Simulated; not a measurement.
# Tl6As2S6, a composed functional: a self-consistent calculation at fixed positions

Program: an electronic-structure code (development build), plane waves with its own PAW datasets. The cell is a slab in vacuum. It was generated, and needn't be a real material.

## Input

Lengths are in Å, energies in eV and positions fractional. Keys for the starting density, mixing and convergence are left out.

```yaml
crystal:
  lattice:
    - [5.889423, 0.0, 0.0]
    - [-1.764892, 5.545498, 0.0]
    - [0.0, 0.0, 25.66915417]
  atoms:
    - { symbol: Tl, position: [0.081519, 0.695993, 0.34510839] }
    - { symbol: Tl, position: [0.434847, 0.03068, 0.55259297] }
    - { symbol: Tl, position: [0.678789, 0.071804, 0.34671093] }
    - { symbol: Tl, position: [0.042934, 0.421595, 0.54967208] }
    - { symbol: Tl, position: [0.218295, 0.21063, 0.42516571] }
    - { symbol: Tl, position: [0.562022, 0.535631, 0.63253498] }
    - { symbol: As, position: [0.731674, 0.728466, 0.45650476] }
    - { symbol: As, position: [0.065571, 0.055314, 0.66509252] }
    - { symbol: S, position: [0.711432, 0.34027, 0.46283504] }
    - { symbol: S, position: [0.061607, 0.683002, 0.66886326] }
    - { symbol: S, position: [0.341708, 0.71835, 0.46297032] }
    - { symbol: S, position: [0.705096, 0.059962, 0.66702011] }
    - { symbol: S, position: [0.495781, 0.495791, 0.33113674] }
    - { symbol: S, position: [0.837229, 0.839426, 0.53647038] }
kpoints:
  mp_grid: { grid: [3, 3, 1], shift: [0.0, 0.5, 0.0] }
magnetization:
  spin_polarized: false
scf:
  occupations: { method: fermi_dirac }
  lower_state_search: "off"
hamiltonian:
  pseudopotentials: { kind: paw }
  xc: { exchange: r2scan, correlation: pbesol }
efield:
  axis: 3
  dipole_correction: true
basis:
  ecutwfc: 500
```

## Result

- Free energy: -84032.6460 eV per cell, -6002.3319 eV per atom (its zero depends on the PAW datasets)
- Energy extrapolated to zero smearing: -84032.6358 eV per cell
- Valence electrons: 144
- k-points at the start of the run: 5
- Spin: not polarised

Electrons near each atom are the smooth valence density's integral over a sphere (radii in Å: Tl 1.40, As 1.40, S 1.32). The spheres may overlap, only waves up to 11 Å⁻¹ are summed, and the values aren't ionic charges.

| Atom | Electrons |
|---|---|
| Tl 1 | 11.13 |
| Tl 2 | 11.19 |
| Tl 3 | 11.14 |
| Tl 4 | 11.19 |
| Tl 5 | 11.20 |
| Tl 6 | 11.17 |
| As 7 | 14.26 |
| As 8 | 14.15 |
| S 9 | 5.38 |
| S 10 | 5.32 |
| S 11 | 5.35 |
| S 12 | 5.35 |
| S 13 | 5.15 |
| S 14 | 5.42 |

Long-wave Fourier components of the smooth valence density, as its integral over the cell times exp(-iG·r), in electrons:

| h k l | d, Å | Re | Im |
|---|---|---|---|
| 0 0 1 | 25.669 | -107 | 3.17 |
| 0 0 2 | 12.835 | 29.1 | -1.49 |
| 0 0 3 | 8.556 | 25.4 | -4.22 |
| 0 0 4 | 6.417 | -23.4 | 8.46 |
| 1 0 0 | 5.612 | 4.70 | 6.12 |
| 0 1 0 | 5.545 | 6.30 | 6.12 |
| 1 0 1 | 5.483 | 1.88 | 2.09 |
| 1 0 -1 | 5.483 | -3.67 | -12.2 |
| 0 1 1 | 5.420 | 2.09 | 1.06 |
| 0 1 -1 | 5.420 | -6.54 | -10.5 |
| 1 0 2 | 5.142 | -9.28 | -2.04 |
| 1 0 -2 | 5.142 | -2.66 | 8.11 |
| 0 0 5 | 5.134 | -10.7 | -7.38 |
| 0 1 2 | 5.091 | -10.8 | -1.47 |

This state isn't known to be the ground state.
